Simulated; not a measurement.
# Co2C2O6, HSE06: a self-consistent calculation at fixed positions

Program: an electronic-structure code (development build), plane waves with its own PAW datasets. The cell is a known structure type with other elements put in, at an estimated volume. It was generated, and needn't be a real material.

## Input

Lengths are in Å, energies in eV and positions fractional. Keys for the starting density, mixing and convergence are left out.

```yaml
crystal:
  lattice:
    - [2.311936, 4.004389, 0.0]
    - [-2.311936, 4.004389, 0.0]
    - [0.0, -2.669592, 5.0125]
  atoms:
    - { symbol: Co, position: [0.0, 0.0, 0.0] }
    - { symbol: Co, position: [0.5, 0.5, 0.5] }
    - { symbol: C, position: [0.25, 0.25, 0.75] }
    - { symbol: C, position: [0.75, 0.75, 0.25] }
    - { symbol: O, position: [0.523, 0.977, 0.75] }
    - { symbol: O, position: [0.25, 0.523, 0.75] }
    - { symbol: O, position: [0.977, 0.25, 0.75] }
    - { symbol: O, position: [0.477, 0.023, 0.25] }
    - { symbol: O, position: [0.75, 0.477, 0.25] }
    - { symbol: O, position: [0.023, 0.75, 0.25] }
kpoints:
  mp_grid: { grid: [3, 3, 2], shift: [0, 0, 0] }
magnetization:
  spin_polarized: false
scf:
  occupations: { method: fermi_dirac }
hamiltonian:
  pseudopotentials: { kind: paw }
  xc: hse06
basis:
  ecutwfc: 420
```

## Result

The hybrid ran on the mesh above. Its free energy and density were then corrected to a 5×5×4 mesh, by adding the change that a PBE run showed between the two meshes.

- Free energy: -14148.1824 eV per cell, -1414.8182 eV per atom (its zero depends on the PAW datasets)
- Valence electrons: 78
- k-points at the start of the run: 8
- Spin: not polarised

Electrons near each atom are the smooth valence density's integral over a sphere (radii in Å: Co 1.39, C 1.06, O 0.95). The spheres may overlap, only waves up to 11 Å⁻¹ are summed, and the values aren't ionic charges.

| Atom | Electrons |
|---|---|
| Co 1 | 16.36 |
| Co 2 | 16.36 |
| C 3 | 6.23 |
| C 4 | 6.23 |
| O 5 | 6.04 |
| O 6 | 6.04 |
| O 7 | 6.04 |
| O 8 | 6.04 |
| O 9 | 6.04 |
| O 10 | 6.04 |

Long-wave Fourier components of the smooth valence density, as its integral over the cell times exp(-iG·r), in electrons:

| h k l | d, Å | Re | Im |
|---|---|---|---|
| 1 0 0 | 3.869 | -0.06 | 0.00 |
| 0 1 0 | 3.869 | 0.06 | 0.00 |
| 1 0 -1 | 3.534 | 15.3 | 0.00 |
| 0 1 -1 | 3.534 | 15.3 | 0.00 |
| 1 1 0 | 3.534 | 15.2 | 0.00 |
| 0 1 1 | 2.741 | 33.3 | 0.00 |
| 1 0 1 | 2.741 | 33.3 | 0.00 |
| 1 1 -2 | 2.741 | 33.4 | 0.00 |
| 0 0 2 | 2.506 | -4.01 | 0.00 |
| 1 0 -2 | 2.405 | 0.08 | 0.00 |
| 0 1 -2 | 2.405 | -0.08 | 0.00 |
| 2 1 -1 | 2.312 | 15.2 | 0.00 |
| 1 -1 0 | 2.312 | 15.3 | 0.00 |
| 1 2 -1 | 2.312 | 15.2 | 0.00 |

This state isn't known to be the ground state.
